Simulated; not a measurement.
# Sn4Cu4La2, r2SCAN: a self-consistent calculation at fixed positions

Program: an electronic-structure code (development build), plane waves with its own PAW datasets. The cell is a slab in vacuum. It was generated, and needn't be a real material.

## Input

Lengths are in Å, energies in eV and positions fractional. Keys for the starting density, mixing and convergence are left out.

```yaml
crystal:
  lattice:
    - [6.467334, 0.0, 0.0]
    - [-0.034409, 10.778443, 0.0]
    - [0.0, 0.0, 11.465087]
  atoms:
    - { symbol: Sn, position: [0.861071, 0.906968, 0.230096] }
    - { symbol: Sn, position: [0.386143, 0.131688, 0.210722] }
    - { symbol: Cu, position: [0.89553, 0.625034, 0.194573] }
    - { symbol: Cu, position: [0.396033, 0.343018, 0.229249] }
    - { symbol: La, position: [0.872794, 0.23058, 0.227999] }
    - { symbol: La, position: [0.367622, 0.758613, 0.217716] }
    - { symbol: Sn, position: [0.106417, 0.517477, 0.079402] }
    - { symbol: Sn, position: [0.635255, 0.502081, 0.075258] }
    - { symbol: Cu, position: [0.134938, 0.997994, 0.088551] }
    - { symbol: Cu, position: [0.641533, 0.968294, 0.103661] }
kpoints:
  mp_grid: { grid: [3, 2, 1], shift: [0.5, 0.5, 0.0] }
magnetization:
  spin_polarized: false
scf:
  occupations: { method: fermi_dirac }
hamiltonian:
  pseudopotentials: { kind: paw }
  xc: r2scan
basis:
  ecutwfc: 500
```

## Result

- Free energy: -63201.3019 eV per cell, -6320.1302 eV per atom (its zero depends on the PAW datasets)
- Energy extrapolated to zero smearing: -63201.1447 eV per cell
- Valence electrons: 154
- k-points at the start of the run: 3
- Spin: not polarised

Electrons near each atom are the smooth valence density's integral over a sphere (radii in Å: Sn 1.40, Cu 1.40, La 1.40). The spheres may overlap, only waves up to 11 Å⁻¹ are summed, and the values aren't ionic charges.

| Atom | Electrons |
|---|---|
| Sn 1 | 12.48 |
| Sn 2 | 12.35 |
| Cu 3 | 18.58 |
| Cu 4 | 18.40 |
| La 5 | 8.05 |
| La 6 | 8.05 |
| Sn 7 | 12.28 |
| Sn 8 | 12.14 |
| Cu 9 | 18.28 |
| Cu 10 | 18.64 |

Long-wave Fourier components of the smooth valence density, as its integral over the cell times exp(-iG·r), in electrons:

| h k l | d, Å | Re | Im |
|---|---|---|---|
| 0 0 1 | 11.465 | 71.6 | -116 |
| 0 1 0 | 10.778 | 8.70 | 0.77 |
| 0 1 1 | 7.853 | 2.97 | -1.08 |
| 0 1 -1 | 7.853 | 7.13 | 13.1 |
| 1 0 0 | 6.467 | 0.88 | 3.35 |
| 0 0 2 | 5.732 | -41.6 | -81.9 |
| 1 0 1 | 5.633 | 6.35 | 3.51 |
| 1 0 -1 | 5.633 | 0.87 | 0.98 |
| 1 -1 0 | 5.553 | 16.0 | -21.1 |
| 1 1 0 | 5.538 | -20.1 | 20.4 |
| 0 2 0 | 5.389 | 38.3 | 1.13 |
| 0 1 2 | 5.061 | 7.96 | -1.34 |
| 0 1 -2 | 5.061 | -6.58 | 17.0 |
| 1 -1 1 | 4.998 | -15.8 | -22.9 |

This state isn't known to be the ground state.
